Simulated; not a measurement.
# Mn2Cr4S8, a composed functional: a self-consistent calculation at fixed positions

Program: an electronic-structure code (development build), plane waves with its own PAW datasets. The cell is a known structure type with other elements put in, at an estimated volume. It was generated, and needn't be a real material.

## Input

Lengths are in Å, energies in eV and positions fractional. Keys for the starting density, mixing and convergence are left out.

```yaml
crystal:
  lattice:
    - [0.0, 4.92845901, 4.92845901]
    - [4.92845901, 0.0, 4.92845901]
    - [4.92845901, 4.92845901, 0.0]
  atoms:
    - { symbol: Mn, position: [0.125, 0.125, 0.125] }
    - { symbol: Mn, position: [0.875, 0.875, 0.875] }
    - { symbol: Cr, position: [0.5, 0.5, 0.5] }
    - { symbol: Cr, position: [0.0, 0.5, 0.5] }
    - { symbol: Cr, position: [0.5, 0.5, 0.0] }
    - { symbol: Cr, position: [0.5, 0.0, 0.5] }
    - { symbol: S, position: [0.25958, 0.25958, 0.25958] }
    - { symbol: S, position: [0.27874, 0.74042, 0.74042] }
    - { symbol: S, position: [0.25958, 0.25958, 0.72126] }
    - { symbol: S, position: [0.74042, 0.27874, 0.74042] }
    - { symbol: S, position: [0.72126, 0.25958, 0.25958] }
    - { symbol: S, position: [0.74042, 0.74042, 0.74042] }
    - { symbol: S, position: [0.25958, 0.72126, 0.25958] }
    - { symbol: S, position: [0.74042, 0.74042, 0.27874] }
kpoints:
  mp_grid: { grid: [3, 3, 3], shift: [0.0, 0.0, 0.0] }
magnetization:
  spin_polarized: false
scf:
  occupations: { method: fermi_dirac }
  lower_state_search: "off"
hamiltonian:
  pseudopotentials: { kind: paw }
  xc: { exchange: r2scan, correlation: pbesol }
basis:
  ecutwfc: 500
```

## Result

- Free energy: -28634.0339 eV per cell, -2045.2881 eV per atom (its zero depends on the PAW datasets)
- Energy extrapolated to zero smearing: -28633.6959 eV per cell
- Valence electrons: 134
- k-points at the start of the run: 4
- Spin: not polarised

Electrons near each atom are the smooth valence density's integral over a sphere (radii in Å: Mn 1.40, Cr 1.40, S 1.32). The spheres may overlap, only waves up to 11 Å⁻¹ are summed, and the values aren't ionic charges.

| Atom | Electrons |
|---|---|
| Mn 1 | 14.55 |
| Mn 2 | 14.55 |
| Cr 3 | 13.54 |
| Cr 4 | 13.54 |
| Cr 5 | 13.54 |
| Cr 6 | 13.54 |
| S 7 | 5.55 |
| S 8 | 5.55 |
| S 9 | 5.55 |
| S 10 | 5.55 |
| S 11 | 5.55 |
| S 12 | 5.55 |
| S 13 | 5.55 |
| S 14 | 5.55 |

Long-wave Fourier components of the smooth valence density, as its integral over the cell times exp(-iG·r), in electrons:

| h k l | d, Å | Re | Im |
|---|---|---|---|
| 0 0 1 | 5.691 | -9.18 | 0.00 |
| 0 1 0 | 5.691 | -9.18 | 0.00 |
| 1 0 0 | 5.691 | -9.18 | 0.00 |
| 1 1 1 | 5.691 | 9.18 | 0.00 |
| 1 2 1 | 3.485 | -22.8 | 0.00 |
| 2 1 1 | 3.485 | -22.8 | 0.00 |
| 0 1 -1 | 3.485 | 22.8 | 0.00 |
| 1 0 -1 | 3.485 | 22.8 | 0.00 |
| 1 1 2 | 3.485 | -22.8 | 0.00 |
| 1 -1 0 | 3.485 | 22.8 | 0.00 |
| 0 1 2 | 2.972 | -32.6 | 0.00 |
| 0 2 1 | 2.972 | -32.6 | 0.00 |
| 1 0 2 | 2.972 | -32.6 | 0.00 |
| 1 1 -1 | 2.972 | 32.6 | 0.00 |

This state isn't known to be the ground state.
